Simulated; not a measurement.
# Ti2S6Ba2, PBEsol: a self-consistent calculation at fixed positions

Program: an electronic-structure code (development build), plane waves with its own PAW datasets. The cell is strained, with displaced atoms. It was generated, and needn't be a real material.

## Input

Lengths are in Å, energies in eV and positions fractional. Keys for the starting density, mixing and convergence are left out.

```yaml
crystal:
  lattice:
    - [6.946206, 0.124394, -0.019261]
    - [-3.365375, 5.944449, -0.143757]
    - [-0.01653, -0.152002, 5.711452]
  atoms:
    - { symbol: Ti, position: [0.019343, 0.989267, 0.954832] }
    - { symbol: Ti, position: [0.989005, 0.979133, 0.462178] }
    - { symbol: S, position: [0.176729, 0.336388, 0.230106] }
    - { symbol: S, position: [0.851353, 0.145496, 0.733873] }
    - { symbol: S, position: [0.654178, 0.847793, 0.236335] }
    - { symbol: S, position: [0.824198, 0.672132, 0.763958] }
    - { symbol: S, position: [0.169734, 0.811577, 0.251759] }
    - { symbol: S, position: [0.354578, 0.146205, 0.747383] }
    - { symbol: Ba, position: [0.329189, 0.651427, 0.77717] }
    - { symbol: Ba, position: [0.637516, 0.345172, 0.295549] }
kpoints:
  mp_grid: { grid: [3, 3, 3], shift: [0.5, 0.5, 0.0] }
magnetization:
  spin_polarized: false
scf:
  occupations: { method: gaussian, width: 0.0184 }
  lower_state_search: "off"
hamiltonian:
  pseudopotentials: { kind: paw }
  xc: pbesol
basis:
  ecutwfc: 420
```

## Result

- Free energy: -21998.7135 eV per cell, -2199.8714 eV per atom (its zero depends on the PAW datasets)
- Energy extrapolated to zero smearing: -21998.7135 eV per cell
- Valence electrons: 80
- k-points at the start of the run: 14
- Spin: not polarised

Electrons near each atom are the smooth valence density's integral over a sphere (radii in Å: Ti 1.40, S 1.32, Ba 1.40). The spheres may overlap, only waves up to 11 Å⁻¹ are summed, and the values aren't ionic charges.

| Atom | Electrons |
|---|---|
| Ti 1 | 11.25 |
| Ti 2 | 11.03 |
| S 3 | 5.26 |
| S 4 | 5.38 |
| S 5 | 5.26 |
| S 6 | 5.42 |
| S 7 | 5.29 |
| S 8 | 5.29 |
| Ba 9 | 7.30 |
| Ba 10 | 7.30 |

Long-wave Fourier components of the smooth valence density, as the integral over the cell of the density times exp(-iG·r), in electrons:

| h k l | d, Å | Re | Im |
|---|---|---|---|
| 1 0 0 | 6.104 | 16.3 | -1.67 |
| 0 1 0 | 5.998 | 18.0 | 2.82 |
| 1 -1 0 | 5.918 | 19.3 | -2.10 |
| 0 0 1 | 5.706 | -0.07 | 0.61 |
| 0 1 -1 | 4.245 | 1.97 | 0.49 |
| 1 0 -1 | 4.232 | -1.37 | -5.29 |
| 1 -1 1 | 4.154 | -1.69 | 2.00 |
| 1 0 1 | 4.107 | 2.06 | -2.20 |
| 1 -1 -1 | 4.063 | 2.58 | 0.77 |
| 0 1 1 | 4.031 | -2.29 | 3.38 |
| 1 1 0 | 3.519 | 17.9 | 2.94 |
| 2 -1 0 | 3.471 | 17.7 | 1.61 |
| 1 -2 0 | 3.413 | 17.1 | -1.46 |
| 1 1 -1 | 3.062 | -2.42 | -2.27 |

This state isn't known to be the ground state.
